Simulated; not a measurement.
# HGeSrGa, PBE: a self-consistent calculation at fixed positions

Program: an electronic-structure code (development build), plane waves with its own PAW datasets. The cell is strained, with displaced atoms. It was generated, and needn't be a real material.

## Input

Lengths are in Å, energies in eV and positions fractional. Keys for the starting density, mixing and convergence are left out.

```yaml
crystal:
  lattice:
    - [2.120062, 3.676587, 0.008171]
    - [-2.102968, 3.666718, 0.002232]
    - [0.007015, 0.007095, 4.992307]
  atoms:
    - { symbol: H, position: [0.674348, 0.671733, 0.902893] }
    - { symbol: Ge, position: [0.318698, 0.340415, 0.432814] }
    - { symbol: Sr, position: [0.021044, 0.999733, 0.99723] }
    - { symbol: Ga, position: [0.681135, 0.652686, 0.564592] }
kpoints:
  mp_grid: { grid: [5, 5, 4], shift: [0.5, 0.0, 0.0] }
magnetization:
  spin_polarized: false
scf:
  occupations: { method: fermi_dirac, width: 0.0122 }
  lower_state_search: "off"
hamiltonian:
  pseudopotentials: { kind: paw }
  xc: pbe
basis:
  ecutwfc: 420
```

## Result

- Free energy: -11639.9659 eV per cell, -2909.9915 eV per atom (its zero depends on the PAW datasets)
- Energy extrapolated to zero smearing: -11639.9659 eV per cell
- Valence electrons: 38
- k-points at the start of the run: 51
- Spin: not polarised

Electrons near each atom are the smooth valence density's integral over a sphere (radii in Å: H 0.66, Ge 1.40, Sr 1.40, Ga 1.40). The spheres may overlap, only waves up to 11 Å⁻¹ are summed, and the values aren't ionic charges.

| Atom | Electrons |
|---|---|
| H 1 | 0.69 |
| Ge 2 | 13.06 |
| Sr 3 | 8.04 |
| Ga 4 | 12.26 |

Long-wave Fourier components of the smooth valence density, as its integral over the cell times exp(-iG·r), in electrons:

| h k l | d, Å | Re | Im |
|---|---|---|---|
| 0 0 1 | 4.992 | -13.4 | 0.08 |
| 1 1 0 | 3.672 | -5.74 | -0.96 |
| 1 0 0 | 3.668 | -3.50 | -0.78 |
| 0 1 0 | 3.653 | -6.30 | -0.20 |
| 1 1 1 | 2.962 | 19.8 | -1.07 |
| 1 0 1 | 2.962 | 4.18 | 0.43 |
| 1 1 -1 | 2.954 | 6.28 | -1.49 |
| 1 0 -1 | 2.951 | 18.5 | 0.30 |
| 0 1 -1 | 2.950 | 20.3 | 1.14 |
| 0 1 1 | 2.947 | 7.07 | 1.10 |
| 0 0 2 | 2.496 | 15.1 | 1.20 |
| 2 1 0 | 2.122 | 17.8 | -0.37 |
| 1 2 0 | 2.114 | 17.9 | 0.24 |
| 1 -1 0 | 2.111 | 17.7 | -0.61 |

This state isn't known to be the ground state.
